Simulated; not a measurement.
# Ti8Se15, a composed functional: a self-consistent calculation at fixed positions

Program: an electronic-structure code (development build), plane waves with its own PAW datasets. The cell is a crystal's, with a point defect. It was generated, and needn't be a real material.

## Input

Lengths are in Å, energies in eV and positions fractional. Keys for the starting density, mixing and convergence are left out.

```yaml
crystal:
  lattice:
    - [5.282473, 2.960335, 0.062056]
    - [-3.525593, 5.927503, -0.056622]
    - [0.15334, -0.022411, 12.076307]
  atoms:
    - { symbol: Ti, position: [0.977976, 0.98905, 0.970667] }
    - { symbol: Ti, position: [0.962379, 0.000952, 0.481721] }
    - { symbol: Ti, position: [0.00901, 0.474154, 0.000713] }
    - { symbol: Ti, position: [0.007414, 0.473999, 0.474419] }
    - { symbol: Ti, position: [0.471999, 0.26404, 0.003199] }
    - { symbol: Ti, position: [0.532365, 0.262142, 0.512323] }
    - { symbol: Ti, position: [0.449412, 0.701168, 0.988291] }
    - { symbol: Ti, position: [0.497172, 0.77399, 0.504452] }
    - { symbol: Se, position: [0.172739, 0.261969, 0.605895] }
    - { symbol: Se, position: [0.131903, 0.744404, 0.134303] }
    - { symbol: Se, position: [0.187913, 0.730268, 0.62033] }
    - { symbol: Se, position: [0.608677, 0.986439, 0.112908] }
    - { symbol: Se, position: [0.692879, 0.980059, 0.614317] }
    - { symbol: Se, position: [0.656616, 0.520694, 0.128155] }
    - { symbol: Se, position: [0.68756, 0.512886, 0.630978] }
    - { symbol: Se, position: [0.378179, 0.458924, 0.384092] }
    - { symbol: Se, position: [0.326044, 0.470646, 0.860896] }
    - { symbol: Se, position: [0.321662, 0.962415, 0.395506] }
    - { symbol: Se, position: [0.317612, 0.999784, 0.890188] }
    - { symbol: Se, position: [0.849042, 0.237126, 0.350945] }
    - { symbol: Se, position: [0.852464, 0.2515, 0.878498] }
    - { symbol: Se, position: [0.76744, 0.7644, 0.391653] }
    - { symbol: Se, position: [0.813429, 0.763687, 0.870141] }
kpoints:
  mp_grid: { grid: [3, 3, 2], shift: [0.0, 0.5, 0.5] }
magnetization:
  spin_polarized: false
scf:
  occupations: { method: fermi_dirac }
  lower_state_search: "off"
hamiltonian:
  pseudopotentials: { kind: paw }
  xc: { exchange: r2scan, correlation: pbesol }
basis:
  ecutwfc: 500
```

## Result

- Free energy: -102345.9872 eV per cell, -4449.8255 eV per atom (its zero depends on the PAW datasets)
- Energy extrapolated to zero smearing: -102345.8881 eV per cell
- Valence electrons: 336
- k-points at the start of the run: 9
- Spin: not polarised

Electrons near each atom are the smooth valence density's integral over a sphere (radii in Å: Ti 1.40, Se 1.40). The spheres may overlap, only waves up to 11 Å⁻¹ are summed, and the values aren't ionic charges.

| Atom | Electrons |
|---|---|
| Ti 1 | 11.33 |
| Ti 2 | 11.35 |
| Ti 3 | 10.91 |
| Ti 4 | 10.94 |
| Ti 5 | 10.92 |
| Ti 6 | 11.12 |
| Ti 7 | 11.07 |
| Ti 8 | 11.92 |
| Se 9 | 15.23 |
| Se 10 | 15.06 |
| Se 11 | 15.15 |
| Se 12 | 15.11 |
| Se 13 | 15.45 |
| Se 14 | 15.16 |
| Se 15 | 15.13 |
| Se 16 | 15.27 |
| Se 17 | 15.30 |
| Se 18 | 15.41 |
| Se 19 | 15.36 |
| Se 20 | 15.22 |
| Se 21 | 15.34 |
| Se 22 | 15.58 |
| Se 23 | 15.25 |

Long-wave Fourier components of the smooth valence density, as its integral over the cell times exp(-iG·r), in electrons:

| h k l | d, Å | Re | Im |
|---|---|---|---|
| 0 0 1 | 12.073 | -14.3 | 11.4 |
| 0 1 0 | 6.894 | -2.47 | 14.6 |
| 1 0 0 | 6.053 | -12.4 | 12.7 |
| 0 0 2 | 6.037 | 89.3 | 21.2 |
| 0 1 -1 | 6.028 | -10.5 | 7.58 |
| 0 1 1 | 5.946 | 4.83 | 4.54 |
| 1 0 1 | 5.455 | 8.40 | 7.44 |
| 1 0 -1 | 5.368 | -9.92 | -8.30 |
| 1 -1 0 | 4.607 | 1.21 | 9.12 |
| 0 1 -2 | 4.577 | -10.9 | -9.17 |
| 0 1 2 | 4.506 | 27.8 | 8.49 |
| 1 1 0 | 4.492 | 6.96 | 1.54 |
| 1 -1 1 | 4.342 | -15.8 | -1.09 |
| 1 0 2 | 4.317 | 2.43 | 5.53 |

This state isn't known to be the ground state.
